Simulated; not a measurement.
# Zr2Os4, BLYP with spin-orbit coupling: a self-consistent calculation at fixed positions

Program: an electronic-structure code (development build), plane waves with its own PAW datasets. The cell is a known structure type with other elements put in, at an estimated volume. It was generated, and needn't be a real material.

## Input

Lengths are in Å, energies in eV and positions fractional. Keys for the starting density, mixing and convergence are left out.

```yaml
crystal:
  lattice:
    - [0.0, 3.665361, 3.665361]
    - [3.665361, 0.0, 3.665361]
    - [3.665361, 3.665361, 0.0]
  atoms:
    - { symbol: Zr, position: [0.0, 0.0, 0.0] }
    - { symbol: Zr, position: [0.25, 0.25, 0.25] }
    - { symbol: Os, position: [0.625, 0.625, 0.625], spin: 2, spin_axis: [0.70711, 0.70711, 0.0] }
    - { symbol: Os, position: [0.125, 0.625, 0.625], spin: 2, spin_axis: [0.70711, 0.70711, 0.0] }
    - { symbol: Os, position: [0.625, 0.625, 0.125], spin: 2, spin_axis: [0.70711, 0.70711, 0.0] }
    - { symbol: Os, position: [0.625, 0.125, 0.625], spin: 2, spin_axis: [0.70711, 0.70711, 0.0] }
kpoints:
  mp_grid: { grid: [4, 4, 4], shift: [0.0, 0.0, 0.0] }
magnetization:
  noncollinear: true
  spin_orbit: true
scf:
  occupations: { method: fermi_dirac }
hamiltonian:
  pseudopotentials: { kind: paw_fr }
  xc: blyp
basis:
  ecutwfc: 420
```

## Result

- Free energy: -54153.1759 eV per cell, -9025.5293 eV per atom (its zero depends on the PAW datasets)
- Energy extrapolated to zero smearing: -54153.0925 eV per cell
- Valence electrons: 88
- k-points at the start of the run: 18
- Spin: spinor wavefunctions, with every site's spin moment under 0.01 μB

Electrons near each atom are the smooth valence density's integral over a sphere (radii in Å: Zr 1.40, Os 1.40). The spheres may overlap, only waves up to 11 Å⁻¹ are summed, and the values aren't ionic charges.

| Atom | Electrons |
|---|---|
| Zr 1 | 10.13 |
| Zr 2 | 10.13 |
| Os 3 | 15.25 |
| Os 4 | 15.25 |
| Os 5 | 15.25 |
| Os 6 | 15.25 |

Long-wave Fourier components of the smooth valence density, as the integral over the cell of the density times exp(-iG·r), in electrons:

| h k l | d, Å | Re | Im |
|---|---|---|---|
| 0 0 1 | 4.232 | -8.65 | 8.65 |
| 0 1 0 | 4.232 | -8.65 | 8.65 |
| 1 0 0 | 4.232 | -8.65 | 8.65 |
| 1 1 1 | 4.232 | -8.65 | -8.65 |
| 0 1 -1 | 2.592 | 9.70 | 0.00 |
| 1 0 -1 | 2.592 | 9.70 | 0.00 |
| 1 1 2 | 2.592 | 9.70 | 0.00 |
| 1 2 1 | 2.592 | 9.70 | 0.00 |
| 1 -1 0 | 2.592 | 9.70 | 0.00 |
| 2 1 1 | 2.592 | 9.70 | 0.00 |
| 1 2 2 | 2.210 | 12.4 | -12.4 |
| 2 1 2 | 2.210 | 12.4 | -12.4 |
| 0 1 2 | 2.210 | 12.4 | 12.4 |
| 0 2 1 | 2.210 | 12.4 | 12.4 |

This state isn't known to be the ground state.
